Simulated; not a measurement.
# Ru3S2, a composed functional: a self-consistent calculation at fixed positions

Program: an electronic-structure code (development build), plane waves with its own PAW datasets. The cell is a known structure type with other elements put in, at an estimated volume. It was generated, and needn't be a real material.

## Input

Lengths are in Å, energies in eV and positions fractional. Keys for the starting density, mixing and convergence are left out.

```yaml
crystal:
  lattice:
    - [4.19144698, 0.0, 0.0]
    - [0.03957945, 4.19126239, 0.0]
    - [0.03957945, 0.03919935, 4.1910768]
  atoms:
    - { symbol: Ru, position: [0.5, 0.2449, 0.7551] }
    - { symbol: Ru, position: [0.7551, 0.5, 0.2449] }
    - { symbol: Ru, position: [0.2449, 0.7551, 0.5] }
    - { symbol: S, position: [0.2521, 0.2521, 0.2521] }
    - { symbol: S, position: [0.7479, 0.7479, 0.7479] }
kpoints:
  mp_grid: { grid: [4, 4, 4], shift: [0.0, 0.0, 0.0] }
magnetization:
  spin_polarized: false
scf:
  occupations: { method: fermi_dirac }
  lower_state_search: "off"
hamiltonian:
  pseudopotentials: { kind: paw }
  xc: { exchange: { rpw86: 0.73, rpbe: 0.27 }, correlation: lda }
basis:
  ecutwfc: 420
```

## Result

- Free energy: -19740.1291 eV per cell, -3948.0258 eV per atom (its zero depends on the PAW datasets)
- Energy extrapolated to zero smearing: -19740.0614 eV per cell
- Valence electrons: 60
- k-points at the start of the run: 13
- Spin: not polarised

Electrons near each atom are the smooth valence density's integral over a sphere (radii in Å: Ru 1.40, S 1.32). The spheres may overlap, only waves up to 11 Å⁻¹ are summed, and the values aren't ionic charges.

| Atom | Electrons |
|---|---|
| Ru 1 | 15.67 |
| Ru 2 | 15.67 |
| Ru 3 | 15.67 |
| S 4 | 6.03 |
| S 5 | 6.03 |

Long-wave Fourier components of the smooth valence density, as its integral over the cell times exp(-iG·r), in electrons:

| h k l | d, Å | Re | Im |
|---|---|---|---|
| 0 0 1 | 4.191 | -11.5 | 0.00 |
| 0 1 0 | 4.191 | -11.5 | 0.00 |
| 1 0 0 | 4.191 | -11.5 | 0.00 |
| 0 1 1 | 2.978 | 3.91 | 0.00 |
| 1 0 1 | 2.978 | 3.91 | 0.00 |
| 1 1 0 | 2.978 | 3.91 | 0.00 |
| 0 1 -1 | 2.950 | -5.08 | -19.7 |
| 1 0 -1 | 2.950 | -5.08 | 19.7 |
| 1 -1 0 | 2.950 | -5.08 | -19.7 |
| 1 1 1 | 2.443 | -23.3 | 0.00 |
| 1 1 -1 | 2.412 | 7.57 | 0.00 |
| 1 -1 1 | 2.412 | 7.57 | 0.00 |
| 1 -1 -1 | 2.412 | 7.57 | 0.00 |
| 0 0 2 | 2.095 | -8.47 | 0.00 |

This state isn't known to be the ground state.
